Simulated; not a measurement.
# Ni3F18Pt3, r2SCAN: a self-consistent calculation at fixed positions

Program: an electronic-structure code (development build), plane waves with its own PAW datasets. The cell is a slab in vacuum. It was generated, and needn't be a real material.

## Input

Lengths are in Å, energies in eV and positions fractional. Keys for the starting density, mixing and convergence are left out.

```yaml
crystal:
  lattice:
    - [5.050661, 0.0, 0.0]
    - [-2.453199, -4.823783, 0.0]
    - [0.0, 0.0, 28.37742045]
  atoms:
    - { symbol: Ni, position: [0.769923, 0.340147, 0.38541325], spin: 2.0 }
    - { symbol: Ni, position: [0.130592, 0.079754, 0.52815915], spin: -2.0 }
    - { symbol: Ni, position: [0.507608, 0.815515, 0.6676179], spin: -2.0 }
    - { symbol: F, position: [0.029131, 0.628218, 0.34154635] }
    - { symbol: F, position: [0.400027, 0.407587, 0.49122013] }
    - { symbol: F, position: [0.786118, 0.166325, 0.63580553] }
    - { symbol: F, position: [0.638051, 0.702428, 0.29953392] }
    - { symbol: F, position: [0.034621, 0.486355, 0.436644] }
    - { symbol: F, position: [0.379411, 0.240384, 0.58631362] }
    - { symbol: F, position: [0.557882, 0.541192, 0.40220424] }
    - { symbol: F, position: [0.89953, 0.281062, 0.5446706] }
    - { symbol: F, position: [0.235724, 0.030602, 0.68848975] }
    - { symbol: F, position: [0.486189, 0.012777, 0.4192232] }
    - { symbol: F, position: [0.829499, 0.781034, 0.56698426] }
    - { symbol: F, position: [0.215605, 0.507866, 0.70046608] }
    - { symbol: F, position: [0.500403, 0.169558, 0.33068486] }
    - { symbol: F, position: [0.831223, 0.916161, 0.47295071] }
    - { symbol: F, position: [0.230469, 0.689015, 0.61282795] }
    - { symbol: F, position: [0.969807, 0.100436, 0.36897585] }
    - { symbol: F, position: [0.352615, 0.894263, 0.50489287] }
    - { symbol: F, position: [0.668752, 0.614549, 0.64910554] }
    - { symbol: Pt, position: [0.061864, 0.946799, 0.31238633] }
    - { symbol: Pt, position: [0.387462, 0.678891, 0.451791] }
    - { symbol: Pt, position: [0.824348, 0.489864, 0.60237331] }
kpoints:
  mp_grid: { grid: [4, 4, 1], shift: [0.5, 0.0, 0.0] }
magnetization:
  spin_polarized: true
scf:
  occupations: { method: fermi_dirac }
hamiltonian:
  pseudopotentials: { kind: paw }
  xc: r2scan
efield:
  axis: 3
  dipole_correction: true
basis:
  ecutwfc: 500
```

## Result

- Free energy: -69702.5440 eV per cell, -2904.2727 eV per atom (its zero depends on the PAW datasets)
- Energy extrapolated to zero smearing: -69702.4884 eV per cell
- Valence electrons: 234
- k-points at the start of the run: 8
- Spin: collinear

Electrons near each atom are the smooth valence density's integral over a sphere (radii in Å: Ni 1.38, F 0.96, Pt 1.40). The spheres may overlap, only waves up to 11 Å⁻¹ are summed, and the values aren't ionic charges. The spin moments are the program's own, from other spheres that don't overlap.

| Atom | Electrons | Spin moment, μB |
|---|---|---|
| Ni 1 | 17.85 | 1.64 |
| Ni 2 | 17.59 | -1.70 |
| Ni 3 | 17.88 | -1.71 |
| F 4 | 6.80 | -0.04 |
| F 5 | 6.80 | -0.02 |
| F 6 | 6.77 | -0.03 |
| F 7 | 6.67 | 0.01 |
| F 8 | 7.05 | 0.02 |
| F 9 | 6.69 | -0.04 |
| F 10 | 6.76 | 0.02 |
| F 11 | 6.69 | -0.04 |
| F 12 | 6.51 | -0.45 |
| F 13 | 6.81 | 0.02 |
| F 14 | 6.80 | -0.04 |
| F 15 | 6.58 | -0.37 |
| F 16 | 6.72 | 0.03 |
| F 17 | 6.71 | -0.02 |
| F 18 | 6.79 | -0.05 |
| F 19 | 6.73 | -0.10 |
| F 20 | 6.75 | -0.02 |
| F 21 | 6.92 | -0.05 |
| Pt 22 | 17.06 | -0.43 |
| Pt 23 | 18.26 | 0.01 |
| Pt 24 | 17.71 | -0.05 |

Long-wave Fourier components of the smooth valence density, as its integral over the cell times exp(-iG·r), in electrons:

| h k l | d, Å | Re | Im |
|---|---|---|---|
| 0 0 1 | 28.377 | -169 | -2.45 |
| 0 0 2 | 14.189 | 36.4 | 0.80 |
| 0 0 3 | 9.459 | 48.3 | 1.87 |
| 0 0 4 | 7.094 | -38.7 | 0.15 |
| 0 0 5 | 5.676 | -10.5 | -5.51 |
| 0 1 0 | 4.824 | 2.14 | 12.9 |
| 0 1 1 | 4.756 | -6.29 | -10.4 |
| 0 1 -1 | 4.756 | 9.47 | 3.96 |
| 0 0 6 | 4.730 | 26.7 | 6.37 |
| 0 1 2 | 4.567 | 4.96 | -10.2 |
| 0 1 -2 | 4.567 | -15.3 | -14.5 |
| 1 0 0 | 4.502 | 0.18 | 2.64 |
| 1 -1 0 | 4.447 | -2.37 | -3.44 |
| 1 0 1 | 4.446 | 7.63 | -14.5 |

This state isn't known to be the ground state.
